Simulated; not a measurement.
# Yb2Ba3TeO5N, PBE: a self-consistent calculation at fixed positions

Program: an electronic-structure code (development build), plane waves with its own PAW datasets. The cell is a crystal's, with a point defect. It was generated, and needn't be a real material.

## Input

Lengths are in Å, energies in eV and positions fractional. Keys for the starting density, mixing and convergence are left out.

```yaml
crystal:
  lattice:
    - [4.533802, -0.039655, -0.033186]
    - [-0.039655, 4.413479, 0.086746]
    - [-0.089477, 0.233887, 12.213713]
  atoms:
    - { symbol: Yb, position: [0.50109, 0.489833, 0.177698], spin: 1.0 }
    - { symbol: Yb, position: [0.504317, 0.500744, 0.822506], spin: 1.0 }
    - { symbol: Ba, position: [0.011422, 0.996577, 0.000449] }
    - { symbol: Ba, position: [0.010378, 0.985344, 0.335721] }
    - { symbol: Ba, position: [0.994664, 0.9954, 0.660782] }
    - { symbol: Te, position: [0.50807, 0.484492, 0.500555] }
    - { symbol: O, position: [0.006431, 0.501294, 0.202169] }
    - { symbol: O, position: [0.502492, 0.001759, 0.202366] }
    - { symbol: O, position: [0.99302, 0.49649, 0.79701] }
    - { symbol: O, position: [0.506297, 0.001347, 0.801044] }
    - { symbol: O, position: [0.494769, 0.493401, 0.005053] }
    - { symbol: "N", position: [0.113012, 0.474758, 0.488305] }
kpoints:
  mp_grid: { grid: [4, 4, 2], shift: [0.0, 0.0, 0.5] }
magnetization:
  spin_polarized: true
scf:
  occupations: { method: fermi_dirac }
hamiltonian:
  pseudopotentials: { kind: paw }
  xc: pbe
basis:
  ecutwfc: 420
```

## Result

- Free energy: -55652.8816 eV per cell, -4637.7401 eV per atom (its zero depends on the PAW datasets)
- Energy extrapolated to zero smearing: -55652.6738 eV per cell
- Valence electrons: 129
- k-points at the start of the run: 16
- Spin: collinear
- Total spin moment of the cell: about 1.7 μB

Electrons near each atom are the smooth valence density's integral over a sphere (radii in Å: Yb 1.40, Ba 1.40, Te 1.40, O 0.95, N 1.02). The spheres may overlap, only waves up to 11 Å⁻¹ are summed, and the values aren't ionic charges. The spin moments are the program's own, from other spheres that don't overlap.

| Atom | Electrons | Spin moment, μB |
|---|---|---|
| Yb 1 | 22.26 | 0.72 |
| Yb 2 | 22.19 | 0.68 |
| Ba 3 | 7.28 | 0.00 |
| Ba 4 | 7.40 | 0.00 |
| Ba 5 | 7.39 | 0.00 |
| Te 6 | 14.54 | 0.00 |
| O 7 | 5.61 | 0.05 |
| O 8 | 5.63 | 0.06 |
| O 9 | 5.61 | 0.04 |
| O 10 | 5.62 | 0.05 |
| O 11 | 5.64 | 0.02 |
| N 12 | 4.91 | 0.02 |

Long-wave Fourier components of the smooth valence density, as its integral over the cell times exp(-iG·r), in electrons:

| h k l | d, Å | Re | Im |
|---|---|---|---|
| 0 0 1 | 12.206 | 12.8 | -0.69 |
| 0 0 2 | 6.103 | -20.5 | 0.24 |
| 1 0 0 | 4.533 | -36.0 | -1.87 |
| 0 1 0 | 4.410 | -43.5 | -2.61 |
| 1 0 -1 | 4.269 | -12.6 | 2.06 |
| 1 0 1 | 4.230 | -15.8 | 1.77 |
| 0 1 1 | 4.200 | -7.24 | 1.13 |
| 0 1 -1 | 4.098 | -5.70 | 0.52 |
| 0 0 3 | 4.069 | -48.5 | -0.73 |
| 1 0 -2 | 3.664 | 9.29 | -3.45 |
| 0 1 2 | 3.642 | 1.83 | -1.39 |
| 1 0 2 | 3.615 | 9.61 | -2.43 |
| 0 1 -2 | 3.511 | 4.07 | -1.09 |
| 1 -1 0 | 3.189 | 38.2 | -1.07 |

This state isn't known to be the ground state.
